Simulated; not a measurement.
# Tl2ZnSnSb4, a composed functional: a self-consistent calculation at fixed positions

Program: an electronic-structure code (development build), plane waves with its own PAW datasets. The cell is a known structure type with other elements put in, then strained and with its atoms displaced. It was generated, and needn't be a real material.

## Input

Lengths are in Å, energies in eV and positions fractional. Keys for the starting density, mixing and convergence are left out.

```yaml
crystal:
  lattice:
    - [-4.022939, 4.089476, 3.554649]
    - [4.022599, -4.032296, 3.487503]
    - [4.069775, 4.079133, -3.4879]
  atoms:
    - { symbol: Tl, position: [0.493366, 0.995416, 0.486651] }
    - { symbol: Tl, position: [0.011302, 0.530063, 0.529916] }
    - { symbol: Zn, position: [0.481512, 0.471217, 0.012781] }
    - { symbol: Sn, position: [0.004771, 0.999566, 0.030371] }
    - { symbol: Sb, position: [0.43949, 0.469021, 0.362419] }
    - { symbol: Sb, position: [0.614611, 0.002213, 0.040837] }
    - { symbol: Sb, position: [0.04258, 0.024427, 0.615214] }
    - { symbol: Sb, position: [0.957305, 0.636884, 0.041896] }
kpoints:
  mp_grid: { grid: [4, 4, 3], shift: [0.0, 0.0, 0.5] }
magnetization:
  spin_polarized: false
scf:
  occupations: { method: fermi_dirac, width: 0.1059 }
  lower_state_search: "off"
hamiltonian:
  pseudopotentials: { kind: paw }
  xc: { exchange: slater, correlation: pbe }
basis:
  ecutwfc: 420
```

## Result

- Free energy: -56245.1123 eV per cell, -7030.6390 eV per atom (its zero depends on the PAW datasets)
- Energy extrapolated to zero smearing: -56245.0023 eV per cell
- Valence electrons: 112
- k-points at the start of the run: 26
- Spin: not polarised

Electrons near each atom are the smooth valence density's integral over a sphere (radii in Å: Tl 1.40, Zn 1.40, Sn 1.40, Sb 1.40). The spheres may overlap, only waves up to 11 Å⁻¹ are summed, and the values aren't ionic charges.

| Atom | Electrons |
|---|---|
| Tl 1 | 11.18 |
| Tl 2 | 11.18 |
| Zn 3 | 11.15 |
| Sn 4 | 12.59 |
| Sb 5 | 13.06 |
| Sb 6 | 12.97 |
| Sb 7 | 12.92 |
| Sb 8 | 13.22 |

Long-wave Fourier components of the smooth valence density, as its integral over the cell times exp(-iG·r), in electrons:

| h k l | d, Å | Re | Im |
|---|---|---|---|
| 0 0 1 | 5.782 | 7.82 | -9.75 |
| 1 -1 0 | 5.715 | 11.1 | -4.79 |
| 1 0 0 | 5.377 | 4.05 | 0.84 |
| 1 0 -1 | 5.312 | 0.53 | -1.27 |
| 0 1 0 | 5.311 | 5.58 | 5.27 |
| 0 1 -1 | 5.291 | 2.12 | -4.35 |
| 1 -1 1 | 4.084 | 11.2 | -4.15 |
| 1 -1 -1 | 4.046 | 7.82 | -1.58 |
| 1 1 -1 | 3.521 | -3.79 | 11.8 |
| 1 0 1 | 3.269 | 2.02 | 25.3 |
| 2 -1 0 | 3.245 | 0.39 | -27.9 |
| 0 1 1 | 3.244 | 2.92 | 15.3 |
| 0 1 -2 | 3.230 | 1.41 | 23.7 |
| 1 0 -2 | 3.226 | -1.59 | 30.0 |

This state isn't known to be the ground state.
